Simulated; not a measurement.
# Ti2, a composed functional: a self-consistent calculation at fixed positions

Program: an electronic-structure code (development build), plane waves with its own PAW datasets. The system is an isolated atom, molecule or cluster in a periodic box.

## Input

Lengths are in Å, energies in eV and positions fractional. Keys for the starting density, mixing and convergence are left out.

```yaml
crystal:
  lattice:
    - [12.863437, 0.0, 0.0]
    - [0.0, 12.876025, 0.0]
    - [0.0, 0.0, 12.120052]
  atoms:
    - { symbol: Ti, position: [0.51666, 0.874739, 0.248807] }
    - { symbol: Ti, position: [0.635511, 0.624836, 0.429624] }
kpoints:
  mp_grid: { grid: [1, 1, 1], shift: [0.0, 0.0, 0.0] }
magnetization:
  spin_polarized: false
scf:
  occupations: { method: fermi_dirac }
  lower_state_search: "off"
hamiltonian:
  pseudopotentials: { kind: paw }
  xc: { exchange: { rpw86: 0.13, rpbe: 0.87 }, correlation: lyp }
basis:
  ecutwfc: 420
```

## Result

- Free energy: -5004.5780 eV per cell, -2502.2890 eV per atom (its zero depends on the PAW datasets)
- Energy extrapolated to zero smearing: -5004.1045 eV per cell
- Valence electrons: 24
- k-points at the start of the run: 1
- Spin: not polarised

Electrons near each atom are the smooth valence density's integral over a sphere (radii in Å: Ti 1.40). The spheres may overlap, only waves up to 11 Å⁻¹ are summed, and the values aren't ionic charges.

| Atom | Electrons |
|---|---|
| Ti 1 | 10.33 |
| Ti 2 | 10.33 |

Long-wave Fourier components of the smooth valence density, as its integral over the cell times exp(-iG·r), in electrons:

| h k l | d, Å | Re | Im |
|---|---|---|---|
| 0 1 0 | 12.876 | -0.02 | 16.3 |
| 1 0 0 | 12.863 | -19.0 | 9.87 |
| 0 0 1 | 12.120 | -10.3 | -16.4 |
| 1 1 0 | 9.100 | -9.32 | -18.1 |
| 1 -1 0 | 9.100 | 4.13 | 7.95 |
| 0 1 1 | 8.825 | 18.3 | -11.4 |
| 0 1 -1 | 8.825 | -4.11 | -2.59 |
| 1 0 1 | 8.821 | 11.2 | 6.62 |
| 1 0 -1 | 8.821 | 1.78 | -21.6 |
| 1 1 1 | 7.277 | -10.7 | 18.1 |
| 1 1 -1 | 7.277 | 11.9 | 1.00 |
| 1 -1 1 | 7.277 | -1.62 | 2.76 |
| 1 -1 -1 | 7.277 | -17.6 | -1.44 |
| 0 2 0 | 6.438 | -0.12 | 0.00 |

This state isn't known to be the ground state.
